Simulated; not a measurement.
# LuRb3, PBE0: a self-consistent calculation at fixed positions

Program: an electronic-structure code (development build), plane waves with its own PAW datasets. The cell is a known structure type with other elements put in, then strained and with its atoms displaced. It was generated, and needn't be a real material.

## Input

Lengths are in Å, energies in eV and positions fractional. Keys for the starting density, mixing and convergence are left out.

```yaml
crystal:
  lattice:
    - [5.355716, 0.015038, -0.024872]
    - [0.015038, 5.293215, 0.060443]
    - [-0.024872, 0.060443, 5.284314]
  atoms:
    - { symbol: Lu, position: [0.983462, 0.990314, 0.012292] }
    - { symbol: Rb, position: [0.997079, 0.536192, 0.509935] }
    - { symbol: Rb, position: [0.529415, 0.986038, 0.49013] }
    - { symbol: Rb, position: [0.501572, 0.506889, 0.010536] }
kpoints:
  mp_grid: { grid: [2, 2, 2], shift: [0, 0, 0] }
magnetization:
  spin_polarized: false
scf:
  occupations: { method: fermi_dirac }
hamiltonian:
  pseudopotentials: { kind: paw }
  xc: pbe0
basis:
  ecutwfc: 420
```

## Result

The hybrid ran on the mesh above. Its free energy and density were then corrected to a 4×4×4 mesh, by adding the change that a PBE run showed between the two meshes.

- Free energy: -24534.0454 eV per cell, -6133.5114 eV per atom (its zero depends on the PAW datasets)
- Valence electrons: 52
- k-points at the start of the run: 8
- Spin: not polarised

Electrons near each atom are the smooth valence density's integral over a sphere (radii in Å: Lu 1.40, Rb 1.40). The spheres may overlap, only waves up to 11 Å⁻¹ are summed, and the values aren't ionic charges.

| Atom | Electrons |
|---|---|
| Lu 1 | 22.67 |
| Rb 2 | 7.54 |
| Rb 3 | 7.53 |
| Rb 4 | 7.53 |

Long-wave Fourier components of the smooth valence density, as its integral over the cell times exp(-iG·r), in electrons:

| h k l | d, Å | Re | Im |
|---|---|---|---|
| 1 0 0 | 5.356 | 15.0 | 3.61 |
| 0 1 0 | 5.292 | 15.0 | 3.61 |
| 0 0 1 | 5.283 | 14.8 | -2.07 |
| 0 1 1 | 3.782 | 13.6 | -1.93 |
| 1 0 -1 | 3.779 | 13.3 | 1.50 |
| 1 1 0 | 3.775 | 13.6 | 4.40 |
| 1 -1 0 | 3.753 | 14.1 | 1.12 |
| 1 0 1 | 3.743 | 13.7 | 0.52 |
| 0 1 -1 | 3.697 | 13.4 | 1.55 |
| 1 -1 -1 | 3.093 | 29.5 | 2.38 |
| 1 1 1 | 3.086 | 29.7 | -0.22 |
| 1 1 -1 | 3.058 | 29.2 | 2.97 |
| 1 -1 1 | 3.027 | 29.3 | -0.86 |
| 2 0 0 | 2.678 | 26.1 | 2.08 |

This state isn't known to be the ground state.
